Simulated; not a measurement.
# CaGa, PBEsol: a self-consistent calculation at fixed positions

Program: an electronic-structure code (development build), plane waves with its own PAW datasets. The cell is a known structure type with other elements put in, at an estimated volume. It was generated, and needn't be a real material.

## Input

Lengths are in Å, energies in eV and positions fractional. Keys for the starting density, mixing and convergence are left out.

```yaml
crystal:
  lattice:
    - [3.366177, 0.0, 0.0]
    - [0.0, 3.366177, 0.0]
    - [0.0, 0.0, 3.366177]
  atoms:
    - { symbol: Ca, position: [0.5, 0.5, 0.5] }
    - { symbol: Ga, position: [0.0, 0.0, 0.0] }
kpoints:
  mp_grid: { grid: [5, 5, 5], shift: [0.0, 0.0, 0.0] }
magnetization:
  spin_polarized: false
scf:
  occupations: { method: fermi_dirac }
  lower_state_search: "off"
hamiltonian:
  pseudopotentials: { kind: paw }
  xc: pbesol
basis:
  ecutwfc: 420
```

## Result

- Free energy: -5537.4052 eV per cell, -2768.7026 eV per atom (its zero depends on the PAW datasets)
- Energy extrapolated to zero smearing: -5537.3669 eV per cell
- Valence electrons: 23
- k-points at the start of the run: 10
- Spin: not polarised

Electrons near each atom are the smooth valence density's integral over a sphere (radii in Å: Ca 1.40, Ga 1.40). The spheres may overlap, only waves up to 11 Å⁻¹ are summed, and the values aren't ionic charges.

| Atom | Electrons |
|---|---|
| Ca 1 | 8.74 |
| Ga 2 | 12.08 |

Long-wave Fourier components of the smooth valence density, as the integral over the cell of the density times exp(-iG·r), in electrons:

| h k l | d, Å | Re | Im |
|---|---|---|---|
| 0 0 1 | 3.366 | 3.50 | 0.00 |
| 0 1 0 | 3.366 | 3.50 | 0.00 |
| 1 0 0 | 3.366 | 3.50 | 0.00 |
| 0 1 1 | 2.380 | 12.3 | 0.00 |
| 0 1 -1 | 2.380 | 12.3 | 0.00 |
| 1 0 1 | 2.380 | 12.3 | 0.00 |
| 1 0 -1 | 2.380 | 12.3 | 0.00 |
| 1 1 0 | 2.380 | 12.3 | 0.00 |
| 1 -1 0 | 2.380 | 12.3 | 0.00 |
| 1 1 1 | 1.944 | 3.22 | 0.00 |
| 1 1 -1 | 1.944 | 3.22 | 0.00 |
| 1 -1 1 | 1.944 | 3.22 | 0.00 |
| 1 -1 -1 | 1.944 | 3.22 | 0.00 |
| 0 0 2 | 1.683 | 8.62 | 0.00 |

This state isn't known to be the ground state.
